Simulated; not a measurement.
# Se3In2Hg2, r2SCAN: a self-consistent calculation at fixed positions

Program: an electronic-structure code (development build), plane waves with its own PAW datasets. The cell is a crystal's, with a point defect. It was generated, and needn't be a real material.

## Input

Lengths are in Å, energies in eV and positions fractional. Keys for the starting density, mixing and convergence are left out.

```yaml
crystal:
  lattice:
    - [-4.179219, 4.215435, 3.32283]
    - [4.175076, -4.176162, 3.271819]
    - [3.982296, 3.97924, -3.276687]
  atoms:
    - { symbol: Se, position: [0.673505, 0.178654, 0.855592] }
    - { symbol: Se, position: [0.316884, 0.82693, 0.148297] }
    - { symbol: Se, position: [0.84368, 0.685352, 0.507037] }
    - { symbol: In, position: [0.255114, 0.24322, 0.997217] }
    - { symbol: In, position: [0.750179, 0.750292, 0.991121] }
    - { symbol: Hg, position: [0.750843, 0.253323, 0.495724] }
    - { symbol: Hg, position: [0.245999, 0.743231, 0.492265] }
kpoints:
  mp_grid: { grid: [4, 4, 3], shift: [0.5, 0.0, 0.0] }
magnetization:
  spin_polarized: false
scf:
  occupations: { method: fermi_dirac }
  lower_state_search: "off"
hamiltonian:
  pseudopotentials: { kind: paw }
  xc: r2scan
basis:
  ecutwfc: 500
```

## Result

- Free energy: -55313.7630 eV per cell, -7901.9661 eV per atom (its zero depends on the PAW datasets)
- Energy extrapolated to zero smearing: -55313.7517 eV per cell
- Valence electrons: 114
- k-points at the start of the run: 24
- Spin: not polarised

Electrons near each atom are the smooth valence density's integral over a sphere (radii in Å: Se 1.40, In 1.40, Hg 1.40). The spheres may overlap, only waves up to 11 Å⁻¹ are summed, and the values aren't ionic charges.

| Atom | Electrons |
|---|---|
| Se 1 | 14.96 |
| Se 2 | 15.00 |
| Se 3 | 14.98 |
| In 4 | 11.21 |
| In 5 | 11.21 |
| Hg 6 | 18.59 |
| Hg 7 | 18.63 |

Long-wave Fourier components of the smooth valence density, as its integral over the cell times exp(-iG·r), in electrons:

| h k l | d, Å | Re | Im |
|---|---|---|---|
| 1 -1 0 | 5.920 | -34.0 | -14.2 |
| 0 0 1 | 5.642 | -9.78 | -0.10 |
| 1 0 0 | 5.165 | -4.23 | 11.3 |
| 1 0 -1 | 5.128 | 5.31 | -11.4 |
| 0 1 0 | 5.125 | 6.41 | 12.6 |
| 0 1 -1 | 5.107 | -4.61 | -12.5 |
| 1 -1 1 | 4.094 | 26.8 | 11.7 |
| 1 -1 -1 | 4.075 | 26.4 | 7.09 |
| 1 1 -1 | 3.297 | -8.43 | -0.02 |
| 2 -1 0 | 3.262 | 20.2 | 0.61 |
| 2 -1 -1 | 3.249 | -22.9 | -1.24 |
| 1 -2 1 | 3.232 | 21.2 | 1.86 |
| 1 -2 0 | 3.232 | -19.5 | -2.67 |
| 1 0 1 | 3.166 | -29.9 | -9.49 |

This state isn't known to be the ground state.
